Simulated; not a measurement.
# S6Er4, a composed functional: a self-consistent calculation at fixed positions

Program: an electronic-structure code (development build), plane waves with its own PAW datasets. The cell is a known structure type with other elements put in, then strained and with its atoms displaced. It was generated, and needn't be a real material.

## Input

Lengths are in Å, energies in eV and positions fractional. Keys for the starting density, mixing and convergence are left out.

```yaml
crystal:
  lattice:
    - [3.294978, -2.029319, -5.647943]
    - [-3.290206, 5.900723, -0.10286]
    - [4.1448, 1.973428, 5.603432]
  atoms:
    - { symbol: S, position: [0.503115, 0.938757, 0.767999] }
    - { symbol: S, position: [0.763254, 0.529803, 0.738572] }
    - { symbol: S, position: [0.185006, 0.218798, 0.745257] }
    - { symbol: S, position: [0.48943, 0.036689, 0.258051] }
    - { symbol: S, position: [0.169414, 0.419359, 0.253982] }
    - { symbol: S, position: [0.786462, 0.748637, 0.241737] }
    - { symbol: Er, position: [0.725336, 0.356334, 0.057732] }
    - { symbol: Er, position: [0.280694, 0.103785, 0.447858] }
    - { symbol: Er, position: [0.298867, 0.630829, 0.976043] }
    - { symbol: Er, position: [0.743566, 0.874805, 0.556436] }
kpoints:
  mp_grid: { grid: [4, 3, 3], shift: [0.5, 0.0, 0.0] }
magnetization:
  spin_polarized: false
scf:
  occupations: { method: fermi_dirac }
  lower_state_search: standard
hamiltonian:
  pseudopotentials: { kind: paw }
  xc: { exchange: r2scan, correlation: pbesol }
basis:
  ecutwfc: 500
```

## Result

- Free energy: -53903.9284 eV per cell, -5390.3928 eV per atom (its zero depends on the PAW datasets)
- Energy extrapolated to zero smearing: -53903.2193 eV per cell
- Valence electrons: 124
- k-points at the start of the run: 18
- Spin: not polarised

Electrons near each atom are the smooth valence density's integral over a sphere (radii in Å: S 1.32, Er 1.40). The spheres may overlap, only waves up to 11 Å⁻¹ are summed, and the values aren't ionic charges.

| Atom | Electrons |
|---|---|
| S 1 | 5.39 |
| S 2 | 5.38 |
| S 3 | 5.54 |
| S 4 | 5.48 |
| S 5 | 5.42 |
| S 6 | 5.56 |
| Er 7 | 19.92 |
| Er 8 | 19.93 |
| Er 9 | 19.86 |
| Er 10 | 19.99 |

Long-wave Fourier components of the smooth valence density, as its integral over the cell times exp(-iG·r), in electrons:

| h k l | d, Å | Re | Im |
|---|---|---|---|
| 0 0 1 | 6.110 | 0.67 | -3.47 |
| 1 0 -1 | 5.669 | -1.08 | -0.28 |
| 1 -1 0 | 5.659 | -0.09 | -0.05 |
| 0 1 0 | 5.576 | 4.94 | 0.24 |
| 1 0 0 | 5.071 | -16.3 | 1.61 |
| 0 1 -1 | 5.057 | -36.3 | -3.38 |
| 1 -1 -1 | 4.806 | -26.5 | 1.04 |
| 1 -1 1 | 3.708 | -47.5 | 10.6 |
| 1 0 -2 | 3.606 | -42.3 | -0.91 |
| 0 1 1 | 3.563 | -52.7 | 0.79 |
| 1 1 -1 | 3.466 | 50.1 | -0.33 |
| 2 -1 -1 | 3.418 | 51.1 | -9.81 |
| 1 -2 0 | 3.373 | 51.5 | -10.1 |
| 0 1 -2 | 3.168 | -1.30 | -1.76 |

This state isn't known to be the ground state.
